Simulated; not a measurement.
# Ga2B2O5, PBEsol: a self-consistent calculation at fixed positions

Program: an electronic-structure code (development build), plane waves with its own PAW datasets. The cell is a crystal's, with a point defect. It was generated, and needn't be a real material.

## Input

Lengths are in Å, energies in eV and positions fractional. Keys for the starting density, mixing and convergence are left out.

```yaml
crystal:
  lattice:
    - [2.32049, 4.003636, 0.043006]
    - [-2.367537, 4.030799, 0.009019]
    - [0.050857, -2.647058, 4.84463]
  atoms:
    - { symbol: Ga, position: [0.009354, 0.003235, 0.995358] }
    - { symbol: Ga, position: [0.498409, 0.519176, 0.49656] }
    - { symbol: B, position: [0.247102, 0.247225, 0.739649] }
    - { symbol: B, position: [0.728586, 0.774688, 0.261899] }
    - { symbol: O, position: [0.54538, 0.254588, 0.73835] }
    - { symbol: O, position: [0.231427, 0.950137, 0.751604] }
    - { symbol: O, position: [0.452252, 0.752549, 0.261661] }
    - { symbol: O, position: [0.03238, 0.458617, 0.256069] }
    - { symbol: O, position: [0.785941, 0.062005, 0.262472] }
kpoints:
  mp_grid: { grid: [5, 5, 4], shift: [0.0, 0.0, 0.0] }
magnetization:
  spin_polarized: false
scf:
  occupations: { method: fermi_dirac }
  lower_state_search: "off"
hamiltonian:
  pseudopotentials: { kind: paw }
  xc: pbesol
basis:
  ecutwfc: 420
```

## Result

- Free energy: -10597.8409 eV per cell, -1177.5379 eV per atom (its zero depends on the PAW datasets)
- Energy extrapolated to zero smearing: -10597.8406 eV per cell
- Valence electrons: 62
- k-points at the start of the run: 51
- Spin: not polarised

Electrons near each atom are the smooth valence density's integral over a sphere (radii in Å: Ga 1.40, B 1.15, O 0.95). The spheres may overlap, only waves up to 11 Å⁻¹ are summed, and the values aren't ionic charges.

| Atom | Electrons |
|---|---|
| Ga 1 | 12.49 |
| Ga 2 | 12.38 |
| B 3 | 3.80 |
| B 4 | 4.79 |
| O 5 | 5.82 |
| O 6 | 5.83 |
| O 7 | 5.93 |
| O 8 | 5.80 |
| O 9 | 5.78 |

Long-wave Fourier components of the smooth valence density, as its integral over the cell times exp(-iG·r), in electrons:

| h k l | d, Å | Re | Im |
|---|---|---|---|
| 0 0 1 | 4.861 | -1.65 | -5.21 |
| 0 1 0 | 3.914 | 4.69 | -0.68 |
| 1 0 0 | 3.902 | -3.03 | -1.85 |
| 1 1 -1 | 3.860 | 1.15 | -4.31 |
| 0 1 -1 | 3.563 | 11.1 | -5.93 |
| 1 1 0 | 3.538 | 19.0 | -2.61 |
| 1 0 -1 | 3.498 | 11.1 | 3.57 |
| 1 0 1 | 2.729 | 24.2 | -4.62 |
| 0 1 1 | 2.707 | 23.0 | 3.14 |
| 1 1 -2 | 2.682 | 15.6 | -1.77 |
| 0 0 2 | 2.431 | -4.62 | 1.80 |
| 0 1 -2 | 2.378 | -2.20 | 1.41 |
| 1 1 1 | 2.375 | -0.94 | 3.25 |
| 1 -1 0 | 2.344 | 10.1 | 2.53 |

This state isn't known to be the ground state.
